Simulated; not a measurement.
# F6NaTl2Re, PBE: a self-consistent calculation at fixed positions

Program: an electronic-structure code (development build), plane waves with its own PAW datasets. The cell is a known structure type with other elements put in, at an estimated volume. It was generated, and needn't be a real material.

## Input

Lengths are in Å, energies in eV and positions fractional. Keys for the starting density, mixing and convergence are left out.

```yaml
crystal:
  lattice:
    - [0.0, 4.366334, 4.366334]
    - [4.366334, 0.0, 4.366334]
    - [4.366334, 4.366334, 0.0]
  atoms:
    - { symbol: F, position: [0.773, 0.227, 0.227] }
    - { symbol: F, position: [0.227, 0.773, 0.227] }
    - { symbol: F, position: [0.227, 0.773, 0.773] }
    - { symbol: F, position: [0.773, 0.227, 0.773] }
    - { symbol: F, position: [0.227, 0.227, 0.773] }
    - { symbol: F, position: [0.773, 0.773, 0.227] }
    - { symbol: Na, position: [0.5, 0.5, 0.5] }
    - { symbol: Tl, position: [0.25, 0.25, 0.25] }
    - { symbol: Tl, position: [0.75, 0.75, 0.75] }
    - { symbol: Re, position: [0.0, 0.0, 0.0] }
kpoints:
  mp_grid: { grid: [4, 4, 4], shift: [0.0, 0.0, 0.0] }
magnetization:
  spin_polarized: false
scf:
  occupations: { method: fermi_dirac, width: 0.0267 }
  lower_state_search: "off"
hamiltonian:
  pseudopotentials: { kind: paw }
  xc: pbe
basis:
  ecutwfc: 420
```

## Result

- Free energy: -40094.3909 eV per cell, -4009.4391 eV per atom (its zero depends on the PAW datasets)
- Energy extrapolated to zero smearing: -40094.3568 eV per cell
- Valence electrons: 92
- k-points at the start of the run: 8
- Spin: not polarised

Electrons near each atom are the smooth valence density's integral over a sphere (radii in Å: F 0.96, Na 1.40, Tl 1.40, Re 1.40). The spheres may overlap, only waves up to 11 Å⁻¹ are summed, and the values aren't ionic charges.

| Atom | Electrons |
|---|---|
| F 1 | 6.72 |
| F 2 | 6.72 |
| F 3 | 6.72 |
| F 4 | 6.72 |
| F 5 | 6.72 |
| F 6 | 6.72 |
| Na 7 | 8.28 |
| Tl 8 | 11.09 |
| Tl 9 | 11.09 |
| Re 10 | 14.19 |

Long-wave Fourier components of the smooth valence density, as its integral over the cell times exp(-iG·r), in electrons:

| h k l | d, Å | Re | Im |
|---|---|---|---|
| 0 0 1 | 5.042 | 9.51 | 0.00 |
| 0 1 0 | 5.042 | 9.51 | 0.00 |
| 1 0 0 | 5.042 | 9.51 | 0.00 |
| 1 1 1 | 5.042 | 9.51 | 0.00 |
| 0 1 1 | 4.366 | 12.9 | 0.00 |
| 1 0 1 | 4.366 | 12.9 | 0.00 |
| 1 1 0 | 4.366 | 12.9 | 0.00 |
| 0 1 -1 | 3.087 | 19.1 | 0.00 |
| 1 0 -1 | 3.087 | 19.1 | 0.00 |
| 1 1 2 | 3.087 | 19.1 | 0.00 |
| 1 2 1 | 3.087 | 19.1 | 0.00 |
| 1 -1 0 | 3.087 | 19.1 | 0.00 |
| 2 1 1 | 3.087 | 19.1 | 0.00 |
| 0 1 2 | 2.633 | -0.55 | 0.00 |

This state isn't known to be the ground state.
